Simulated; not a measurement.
# Si4Os4Ho2, r2SCAN: a self-consistent calculation at fixed positions

Program: an electronic-structure code (development build), plane waves with its own PAW datasets. The cell is a slab in vacuum. It was generated, and needn't be a real material.

## Input

Lengths are in Å, energies in eV and positions fractional. Keys for the starting density, mixing and convergence are left out.

```yaml
crystal:
  lattice:
    - [8.196719, 0.0, 0.0]
    - [1.029069, 4.0207, 0.0]
    - [0.0, 0.0, 12.738238]
  atoms:
    - { symbol: Si, position: [0.08626, 0.453506, 0.070798] }
    - { symbol: Si, position: [0.663062, 0.649927, 0.265286] }
    - { symbol: Si, position: [0.489151, 0.752324, 0.123905] }
    - { symbol: Si, position: [0.071321, 0.958348, 0.320507] }
    - { symbol: Os, position: [0.395463, 0.302962, 0.047962] }
    - { symbol: Os, position: [0.975646, 0.495933, 0.24363] }
    - { symbol: Os, position: [0.186919, 0.90378, 0.144313] }
    - { symbol: Os, position: [0.762297, 0.095839, 0.341436] }
    - { symbol: Ho, position: [0.791218, 0.096096, 0.096758] }
    - { symbol: Ho, position: [0.369308, 0.288132, 0.291744] }
kpoints:
  mp_grid: { grid: [3, 5, 1], shift: [0.0, 0.0, 0.0] }
magnetization:
  spin_polarized: false
scf:
  occupations: { method: methfessel_paxton, width: 0.2239 }
  lower_state_search: standard
hamiltonian:
  pseudopotentials: { kind: paw }
  xc: r2scan
basis:
  ecutwfc: 500
```

## Result

- Free energy: -70800.8538 eV per cell, -7080.0854 eV per atom (its zero depends on the PAW datasets)
- Energy extrapolated to zero smearing: -70800.7873 eV per cell
- Valence electrons: 122
- k-points at the start of the run: 8
- Spin: not polarised

Electrons near each atom are the smooth valence density's integral over a sphere (radii in Å: Si 1.40, Os 1.40, Ho 1.40). The spheres may overlap, only waves up to 11 Å⁻¹ are summed, and the values aren't ionic charges.

| Atom | Electrons |
|---|---|
| Si 1 | 3.83 |
| Si 2 | 3.85 |
| Si 3 | 3.93 |
| Si 4 | 3.77 |
| Os 5 | 14.83 |
| Os 6 | 15.06 |
| Os 7 | 15.08 |
| Os 8 | 14.81 |
| Ho 9 | 18.84 |
| Ho 10 | 18.86 |

Long-wave Fourier components of the smooth valence density, as its integral over the cell times exp(-iG·r), in electrons:

| h k l | d, Å | Re | Im |
|---|---|---|---|
| 0 0 1 | 12.738 | 32.0 | -87.8 |
| 1 0 0 | 7.941 | 2.31 | -1.67 |
| 1 0 1 | 6.739 | -2.17 | -13.2 |
| 1 0 -1 | 6.739 | 0.00 | -0.74 |
| 0 0 2 | 6.369 | -24.4 | -20.7 |
| 1 0 2 | 4.968 | -16.0 | -3.17 |
| 1 0 -2 | 4.968 | -3.43 | 10.4 |
| 0 0 3 | 4.246 | 15.7 | -9.36 |
| 0 1 0 | 4.021 | 11.9 | -32.1 |
| 1 1 0 | 4.010 | 4.62 | 31.5 |
| 2 0 0 | 3.970 | -17.0 | 26.6 |
| 0 1 1 | 3.834 | -14.6 | -12.0 |
| 0 1 -1 | 3.834 | 26.6 | 0.69 |
| 1 1 1 | 3.825 | 26.9 | 6.00 |

This state isn't known to be the ground state.
